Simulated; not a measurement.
# Cu2Bi4S7PtK2, PBE: a self-consistent calculation at fixed positions

Program: an electronic-structure code (development build), plane waves with its own PAW datasets. The cell is a crystal's, with a point defect. It was generated, and needn't be a real material.

## Input

Lengths are in Å, energies in eV and positions fractional. Keys for the starting density, mixing and convergence are left out.

```yaml
crystal:
  lattice:
    - [4.125473, 0.005134, 0.050147]
    - [2.053959, -7.004402, 0.049212]
    - [-0.177549, 0.049992, -14.214568]
  atoms:
    - { symbol: Cu, position: [0.109141, 0.708033, 0.50548] }
    - { symbol: Cu, position: [0.830494, 0.319283, 0.017887] }
    - { symbol: Bi, position: [0.352552, 0.251492, 0.80809] }
    - { symbol: Bi, position: [0.609578, 0.76971, 0.32149] }
    - { symbol: S, position: [0.267091, 0.498787, 0.357937] }
    - { symbol: S, position: [0.737381, 0.498364, 0.865662] }
    - { symbol: S, position: [0.296984, 0.458713, 0.637027] }
    - { symbol: Pt, position: [0.731536, 0.534818, 0.14076] }
    - { symbol: Bi, position: [0.660065, 0.702042, 0.693716] }
    - { symbol: Bi, position: [0.264258, 0.327512, 0.203946] }
    - { symbol: S, position: [0.014114, 0.95668, 0.77231] }
    - { symbol: S, position: [0.000318, 0.035988, 0.278516] }
    - { symbol: K, position: [0.140341, 0.757413, 0.999113] }
    - { symbol: K, position: [0.904829, 0.230713, 0.485129] }
    - { symbol: S, position: [0.424503, 0.139043, 0.002835] }
    - { symbol: S, position: [0.537406, 0.848091, 0.496178] }
kpoints:
  mp_grid: { grid: [5, 3, 2], shift: [0.5, 0.0, 0.0] }
magnetization:
  spin_polarized: false
scf:
  occupations: { method: fermi_dirac }
  lower_state_search: "off"
hamiltonian:
  pseudopotentials: { kind: paw }
  xc: pbe
basis:
  ecutwfc: 420
```

## Result

- Free energy: -84755.2745 eV per cell, -5297.2047 eV per atom (its zero depends on the PAW datasets)
- Energy extrapolated to zero smearing: -84755.2621 eV per cell
- Valence electrons: 176
- k-points at the start of the run: 16
- Spin: not polarised

Electrons near each atom are the smooth valence density's integral over a sphere (radii in Å: Cu 1.40, Bi 1.40, S 1.32, Pt 1.40, K 1.40). The spheres may overlap, only waves up to 11 Å⁻¹ are summed, and the values aren't ionic charges.

| Atom | Electrons |
|---|---|
| Cu 1 | 18.56 |
| Cu 2 | 18.64 |
| Bi 3 | 12.58 |
| Bi 4 | 12.68 |
| S 5 | 5.37 |
| S 6 | 5.27 |
| S 7 | 5.28 |
| Pt 8 | 17.16 |
| Bi 9 | 12.59 |
| Bi 10 | 12.87 |
| S 11 | 5.20 |
| S 12 | 5.22 |
| K 13 | 7.83 |
| K 14 | 7.82 |
| S 15 | 5.24 |
| S 16 | 5.42 |

Long-wave Fourier components of the smooth valence density, as its integral over the cell times exp(-iG·r), in electrons:

| h k l | d, Å | Re | Im |
|---|---|---|---|
| 0 0 1 | 14.211 | 5.32 | -11.7 |
| 0 0 2 | 7.106 | 7.17 | -8.00 |
| 0 1 0 | 7.007 | -34.2 | 4.45 |
| 0 1 -1 | 6.302 | -10.3 | -49.4 |
| 0 1 1 | 6.267 | -12.1 | -30.1 |
| 0 1 -2 | 5.007 | -2.80 | -18.1 |
| 0 1 2 | 4.972 | -0.92 | 23.3 |
| 0 0 3 | 4.737 | -6.83 | -11.2 |
| 1 0 0 | 3.959 | 6.78 | 7.95 |
| 1 1 0 | 3.954 | -4.11 | -12.9 |
| 0 1 -3 | 3.937 | 9.56 | 2.25 |
| 0 1 3 | 3.912 | 7.16 | 9.44 |
| 1 0 -1 | 3.836 | -8.75 | 20.6 |
| 1 1 -1 | 3.835 | 12.8 | -22.6 |

This state isn't known to be the ground state.
